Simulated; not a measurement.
# YbP2Co2, PBE +U: a self-consistent calculation at fixed positions

Program: an electronic-structure code (development build), plane waves with its own PAW datasets. The cell is a known structure type with other elements put in, at an estimated volume. It was generated, and needn't be a real material.

## Input

Lengths are in Å, energies in eV and positions fractional. Keys for the starting density, mixing and convergence are left out.

```yaml
crystal:
  lattice:
    - [0.0, 3.86337442, 0.0]
    - [3.86337442, 0.0, 0.0]
    - [1.93168771, 1.93168771, -4.69908081]
  atoms:
    - { symbol: Yb, position: [0.0, 0.0, 0.0], spin: 1, spin_axis: [-0.51182, 0.84854, -0.13424] }
    - { symbol: P, position: [0.375, 0.375, 0.25] }
    - { symbol: P, position: [0.625, 0.625, 0.75] }
    - { symbol: Co, position: [0.75, 0.25, 0.5], spin: 3, spin_axis: [-0.39091, -0.54277, 0.74336] }
    - { symbol: Co, position: [0.25, 0.75, 0.5], spin: 3, spin_axis: [0.27159, 0.95062, 0.1502] }
kpoints:
  mp_grid: { grid: [5, 5, 4], shift: [0.0, 0.0, 0.0] }
magnetization:
  noncollinear: true
  spin_orbit: false
scf:
  occupations: { method: gaussian, width: 0.0182 }
hamiltonian:
  pseudopotentials: { kind: paw }
  xc: pbe
  hubbard:
    projectors: all-electron-ortho-atomic
    sites:
      - { species: Co, l: d, u_eff: 3.41 }
      - { species: Yb, l: f, u_eff: 5.04 }
basis:
  ecutwfc: 420
```

## Result

- Free energy: -25557.8280 eV per cell, -5111.5656 eV per atom (its zero depends on the PAW datasets)
- Energy extrapolated to zero smearing: -25557.8279 eV per cell
- Valence electrons: 68
- k-points at the start of the run: 100
- Spin: spinor wavefunctions
- Total spin moment of the cell: about (-0.2, 0.7, 1.4) μB

Electrons near each atom are the smooth valence density's integral over a sphere (radii in Å: Yb 1.40, P 1.39, Co 1.39). The spheres may overlap, only waves up to 11 Å⁻¹ are summed, and the values aren't ionic charges. The spin moments are the program's own, under a smooth weight round each atom that overlaps its neighbours', so an atom can show some of a neighbour's spin and they needn't add up to the total.

| Atom | Electrons | Spin moment (x, y, z), μB |
|---|---|---|
| Yb 1 | 22.27 | 0.00, 0.00, 0.00 |
| P 2 | 5.02 | 0.00, 0.01, 0.01 |
| P 3 | 5.02 | 0.00, 0.01, 0.01 |
| Co 4 | 17.27 | -0.10, 0.33, 0.72 |
| Co 5 | 17.27 | -0.10, 0.33, 0.72 |

Eigenvalues of the Hubbard occupation matrices (spin and orbital together):

- Yb 1 4f: 0.97 0.98 0.98 0.98 0.98 0.98 0.99 0.99 0.99 0.99 0.99 0.99 0.99 0.99
- Co 4 3d: 0.41 0.77 0.79 0.79 0.85 0.86 0.87 0.88 0.91 0.94
- Co 5 3d: 0.41 0.77 0.79 0.79 0.85 0.86 0.87 0.88 0.91 0.94

Long-wave Fourier components of the smooth valence density, as its integral over the cell times exp(-iG·r), in electrons:

| h k l | d, Å | Re | Im |
|---|---|---|---|
| 0 0 1 | 4.699 | -9.74 | 0.00 |
| 0 1 1 | 3.573 | 14.7 | 0.00 |
| 1 0 1 | 3.573 | 14.7 | 0.00 |
| 0 1 0 | 3.573 | 14.7 | 0.00 |
| 1 0 0 | 3.573 | 14.7 | 0.00 |
| 1 -1 0 | 2.732 | -5.76 | 0.00 |
| 1 1 1 | 2.732 | -5.75 | 0.00 |
| 0 1 2 | 2.433 | 15.7 | 0.00 |
| 1 0 2 | 2.433 | 15.7 | 0.00 |
| 0 1 -1 | 2.433 | 15.7 | 0.00 |
| 1 0 -1 | 2.433 | 15.7 | 0.00 |
| 1 1 2 | 2.362 | 35.9 | 0.00 |
| 1 -1 1 | 2.362 | 35.8 | 0.00 |
| 1 -1 -1 | 2.362 | 35.8 | 0.00 |

This state isn't known to be the ground state.
